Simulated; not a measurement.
# NiMn3NY3P3, a composed functional: a self-consistent calculation at fixed positions

Program: an electronic-structure code (development build), plane waves with its own PAW datasets. The cell is a stack of two films. It was generated, and needn't be a real material.

## Input

Lengths are in Å, energies in eV and positions fractional. Keys for the starting density, mixing and convergence are left out.

```yaml
crystal:
  lattice:
    - [3.927686, -0.000501, -0.002038]
    - [-0.000501, 3.932259, -9.2e-05]
    - [-0.00696, -0.000315, 13.427991]
  atoms:
    - { symbol: Ni, position: [0.590372, 0.399008, 0.19174] }
    - { symbol: Mn, position: [0.562139, 0.937205, 0.065901] }
    - { symbol: Mn, position: [0.079911, 0.35915, 0.069402] }
    - { symbol: Mn, position: [0.063201, 0.949084, 0.197249] }
    - { symbol: "N", position: [0.06495, 0.90084, 0.066249] }
    - { symbol: "Y", position: [0.519143, 0.814054, 0.410391] }
    - { symbol: "Y", position: [0.033955, 0.306089, 0.633366] }
    - { symbol: "Y", position: [0.541901, 0.808408, 0.856518] }
    - { symbol: P, position: [0.99019, 0.334512, 0.407181] }
    - { symbol: P, position: [0.462828, 0.765153, 0.638922] }
    - { symbol: P, position: [0.984856, 0.323865, 0.863039] }
kpoints:
  mp_grid: { grid: [5, 5, 2], shift: [0.5, 0.0, 0.5] }
magnetization:
  spin_polarized: false
scf:
  occupations: { method: fermi_dirac }
  lower_state_search: "off"
hamiltonian:
  pseudopotentials: { kind: paw }
  xc: { exchange: r2scan, correlation: pbesol }
basis:
  ecutwfc: 500
```

## Result

- Free energy: -31848.7068 eV per cell, -2895.3370 eV per atom (its zero depends on the PAW datasets)
- Energy extrapolated to zero smearing: -31848.5609 eV per cell
- Valence electrons: 116
- k-points at the start of the run: 25
- Spin: not polarised

Electrons near each atom are the smooth valence density's integral over a sphere (radii in Å: Ni 1.38, Mn 1.40, N 1.02, Y 1.40, P 1.39). The spheres may overlap, only waves up to 11 Å⁻¹ are summed, and the values aren't ionic charges.

| Atom | Electrons |
|---|---|
| Ni 1 | 17.47 |
| Mn 2 | 14.91 |
| Mn 3 | 15.04 |
| Mn 4 | 14.89 |
| N 5 | 5.20 |
| Y 6 | 8.82 |
| Y 7 | 8.88 |
| Y 8 | 8.90 |
| P 9 | 4.62 |
| P 10 | 4.77 |
| P 11 | 4.68 |

Long-wave Fourier components of the smooth valence density, as its integral over the cell times exp(-iG·r), in electrons:

| h k l | d, Å | Re | Im |
|---|---|---|---|
| 0 0 1 | 13.428 | 29.0 | -29.4 |
| 0 0 2 | 6.714 | -1.00 | -32.0 |
| 0 0 3 | 4.476 | -15.2 | -13.7 |
| 0 1 0 | 3.932 | 5.99 | -3.62 |
| 1 0 0 | 3.928 | -2.55 | 1.71 |
| 0 1 -1 | 3.774 | 11.0 | 0.31 |
| 0 1 1 | 3.774 | 1.88 | -5.58 |
| 1 0 -1 | 3.771 | -2.43 | -1.18 |
| 1 0 1 | 3.769 | 2.68 | 2.73 |
| 0 1 -2 | 3.393 | 20.1 | 2.47 |
| 0 1 2 | 3.393 | -9.89 | 3.79 |
| 1 0 -2 | 3.392 | 5.57 | 6.74 |
| 1 0 2 | 3.389 | -2.25 | -14.1 |
| 0 0 4 | 3.357 | -20.1 | 4.54 |

This state isn't known to be the ground state.
